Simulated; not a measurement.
# Mg3SPt2Si2, PBE: a self-consistent calculation at fixed positions

Program: an electronic-structure code (development build), plane waves with its own PAW datasets. The cell is a crystal's, with a point defect. It was generated, and needn't be a real material.

## Input

Lengths are in Å, energies in eV and positions fractional. Keys for the starting density, mixing and convergence are left out.

```yaml
crystal:
  lattice:
    - [2.180712, 3.751682, 0.008107]
    - [-2.149898, 3.733892, -0.023467]
    - [0.0634, -0.017806, 8.731852]
  atoms:
    - { symbol: Mg, position: [0.347702, 0.29718, 0.572545] }
    - { symbol: Mg, position: [0.672734, 0.688615, 0.078773] }
    - { symbol: S, position: [0.365505, 0.320405, 0.921708] }
    - { symbol: Mg, position: [0.685263, 0.671745, 0.423816] }
    - { symbol: Pt, position: [0.345547, 0.324499, 0.244275] }
    - { symbol: Pt, position: [0.654269, 0.65545, 0.758755] }
    - { symbol: Si, position: [0.95808, 0.01727, 0.250107] }
    - { symbol: Si, position: [0.00681, 0.024379, 0.757207] }
kpoints:
  mp_grid: { grid: [5, 5, 2], shift: [0.5, 0.0, 0.0] }
magnetization:
  spin_polarized: false
scf:
  occupations: { method: fermi_dirac }
  lower_state_search: "off"
hamiltonian:
  pseudopotentials: { kind: paw }
  xc: pbe
basis:
  ecutwfc: 420
```

## Result

- Free energy: -32993.5874 eV per cell, -4124.1984 eV per atom (its zero depends on the PAW datasets)
- Energy extrapolated to zero smearing: -32993.5367 eV per cell
- Valence electrons: 80
- k-points at the start of the run: 26
- Spin: not polarised

Electrons near each atom are the smooth valence density's integral over a sphere (radii in Å: Mg 1.40, S 1.32, Pt 1.40, Si 1.40). The spheres may overlap, only waves up to 11 Å⁻¹ are summed, and the values aren't ionic charges.

| Atom | Electrons |
|---|---|
| Mg 1 | 8.97 |
| Mg 2 | 8.98 |
| S 3 | 5.21 |
| Mg 4 | 9.02 |
| Pt 5 | 17.15 |
| Pt 6 | 17.10 |
| Si 7 | 3.50 |
| Si 8 | 3.38 |

Long-wave Fourier components of the smooth valence density, as its integral over the cell times exp(-iG·r), in electrons:

| h k l | d, Å | Re | Im |
|---|---|---|---|
| 0 0 1 | 8.731 | -2.08 | -2.18 |
| 0 0 2 | 4.366 | -15.9 | -2.54 |
| 1 0 0 | 3.762 | -24.7 | 5.38 |
| 1 1 0 | 3.743 | -23.5 | -3.35 |
| 0 1 0 | 3.735 | -19.9 | 2.12 |
| 1 0 1 | 3.468 | -8.54 | 3.47 |
| 0 1 -1 | 3.452 | 11.0 | 4.30 |
| 1 1 -1 | 3.445 | -10.6 | -5.98 |
| 1 0 -1 | 3.442 | 10.5 | 3.11 |
| 1 1 1 | 3.435 | 15.6 | 0.42 |
| 0 1 1 | 3.416 | -9.03 | 4.25 |
| 0 0 3 | 2.910 | -4.33 | -4.52 |
| 1 0 2 | 2.865 | -1.22 | 4.50 |
| 0 1 -2 | 2.859 | 8.16 | 2.70 |

This state isn't known to be the ground state.
